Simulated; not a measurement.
# RbBH4, PBE: a self-consistent calculation at fixed positions

Program: an electronic-structure code (development build), plane waves with its own PAW datasets. The cell is strained, with displaced atoms. It was generated, and needn't be a real material.

## Input

Lengths are in Å, energies in eV and positions fractional. Keys for the starting density, mixing and convergence are left out.

```yaml
crystal:
  lattice:
    - [2.646612, 2.681214, -0.095725]
    - [2.599691, -2.632159, 0.06837]
    - [0.019925, 0.12496, -3.97157]
  atoms:
    - { symbol: Rb, position: [0.983477, 0.9911, 0.024705] }
    - { symbol: B, position: [0.468814, 0.47414, 0.50168] }
    - { symbol: H, position: [0.512243, 0.214704, 0.657187] }
    - { symbol: H, position: [0.47984, 0.757836, 0.644587] }
    - { symbol: H, position: [0.225368, 0.435704, 0.334158] }
    - { symbol: H, position: [0.763509, 0.512629, 0.320916] }
kpoints:
  mp_grid: { grid: [5, 5, 5], shift: [0.0, 0.0, 0.0] }
magnetization:
  spin_polarized: false
scf:
  occupations: { method: gaussian, width: 0.0227 }
  lower_state_search: "off"
hamiltonian:
  pseudopotentials: { kind: paw }
  xc: pbe
basis:
  ecutwfc: 420
```

## Result

- Free energy: -3487.6074 eV per cell, -581.2679 eV per atom (its zero depends on the PAW datasets)
- Energy extrapolated to zero smearing: -3487.6074 eV per cell
- Valence electrons: 16
- k-points at the start of the run: 63
- Spin: not polarised

Electrons near each atom are the smooth valence density's integral over a sphere (radii in Å: Rb 1.40, B 1.15, H 0.66). The spheres may overlap, only waves up to 11 Å⁻¹ are summed, and the values aren't ionic charges.

| Atom | Electrons |
|---|---|
| Rb 1 | 7.56 |
| B 2 | 3.72 |
| H 3 | 0.83 |
| H 4 | 0.83 |
| H 5 | 0.84 |
| H 6 | 0.77 |

Long-wave Fourier components of the smooth valence density, as its integral over the cell times exp(-iG·r), in electrons:

| h k l | d, Å | Re | Im |
|---|---|---|---|
| 0 0 1 | 3.966 | 1.71 | -0.97 |
| 1 0 0 | 3.763 | 1.92 | 0.15 |
| 0 1 0 | 3.697 | 1.95 | -0.25 |
| 1 0 1 | 2.802 | 5.88 | -1.12 |
| 0 1 -1 | 2.755 | 5.57 | -0.24 |
| 1 0 -1 | 2.663 | 5.17 | 2.42 |
| 0 1 1 | 2.656 | 4.98 | 1.16 |
| 1 -1 0 | 2.652 | 4.60 | 0.19 |
| 1 1 0 | 2.623 | 4.08 | 0.86 |
| 1 -1 1 | 2.271 | 1.86 | -0.72 |
| 1 1 1 | 2.197 | 1.84 | 0.10 |
| 1 1 -1 | 2.178 | 1.88 | 0.19 |
| 1 -1 -1 | 2.144 | 1.65 | 0.65 |
| 0 0 2 | 1.983 | 1.43 | -0.65 |

This state isn't known to be the ground state.
